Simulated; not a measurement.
# Tm2Co4, PBE: a self-consistent calculation at fixed positions

Program: an electronic-structure code (development build), plane waves with its own PAW datasets. The cell matches entry 1524487 of the Crystallography Open Database, at 0.980 times its volume per atom.

## Input

Lengths are in Å, energies in eV and positions fractional. Keys for the starting density, mixing and convergence are left out.

```yaml
crystal:
  lattice:
    - [0.0, 3.543956, 3.543956]
    - [3.543956, 0.0, 3.543956]
    - [3.543956, 3.543956, 0.0]
  atoms:
    - { symbol: Tm, position: [0.0, 0.0, 0.0] }
    - { symbol: Tm, position: [0.25, 0.25, 0.25] }
    - { symbol: Co, position: [0.625, 0.625, 0.625] }
    - { symbol: Co, position: [0.125, 0.625, 0.625] }
    - { symbol: Co, position: [0.625, 0.625, 0.125] }
    - { symbol: Co, position: [0.625, 0.125, 0.625] }
kpoints:
  mp_grid: { grid: [5, 5, 5], shift: [0.0, 0.0, 0.0] }
magnetization:
  spin_polarized: false
scf:
  occupations: { method: fermi_dirac }
  lower_state_search: "off"
hamiltonian:
  pseudopotentials: { kind: paw }
  xc: pbe
basis:
  ecutwfc: 420
```

## Result

- Free energy: -46327.8304 eV per cell, -7721.3051 eV per atom (its zero depends on the PAW datasets)
- Energy extrapolated to zero smearing: -46327.3215 eV per cell
- Valence electrons: 114
- k-points at the start of the run: 10
- Spin: not polarised

Electrons near each atom are the smooth valence density's integral over a sphere (radii in Å: Tm 1.40, Co 1.39). The spheres may overlap, only waves up to 11 Å⁻¹ are summed, and the values aren't ionic charges.

| Atom | Electrons |
|---|---|
| Tm 1 | 20.98 |
| Tm 2 | 20.98 |
| Co 3 | 16.74 |
| Co 4 | 16.74 |
| Co 5 | 16.74 |
| Co 6 | 16.74 |

Long-wave Fourier components of the smooth valence density, as its integral over the cell times exp(-iG·r), in electrons:

| h k l | d, Å | Re | Im |
|---|---|---|---|
| 0 0 1 | 4.092 | -1.96 | 1.96 |
| 0 1 0 | 4.092 | -1.96 | 1.96 |
| 1 0 0 | 4.092 | -1.96 | 1.96 |
| 1 1 1 | 4.092 | -1.96 | -1.96 |
| 0 1 -1 | 2.506 | 27.9 | 0.00 |
| 1 0 -1 | 2.506 | 27.9 | 0.00 |
| 1 1 2 | 2.506 | 27.9 | 0.00 |
| 1 -1 0 | 2.506 | 27.9 | 0.00 |
| 1 2 1 | 2.506 | 27.9 | 0.00 |
| 2 1 1 | 2.506 | 27.9 | 0.00 |
| 0 1 2 | 2.137 | 26.6 | 26.6 |
| 0 2 1 | 2.137 | 26.6 | 26.6 |
| 1 0 2 | 2.137 | 26.6 | 26.6 |
| 1 1 -1 | 2.137 | 26.6 | -26.6 |

This state isn't known to be the ground state.
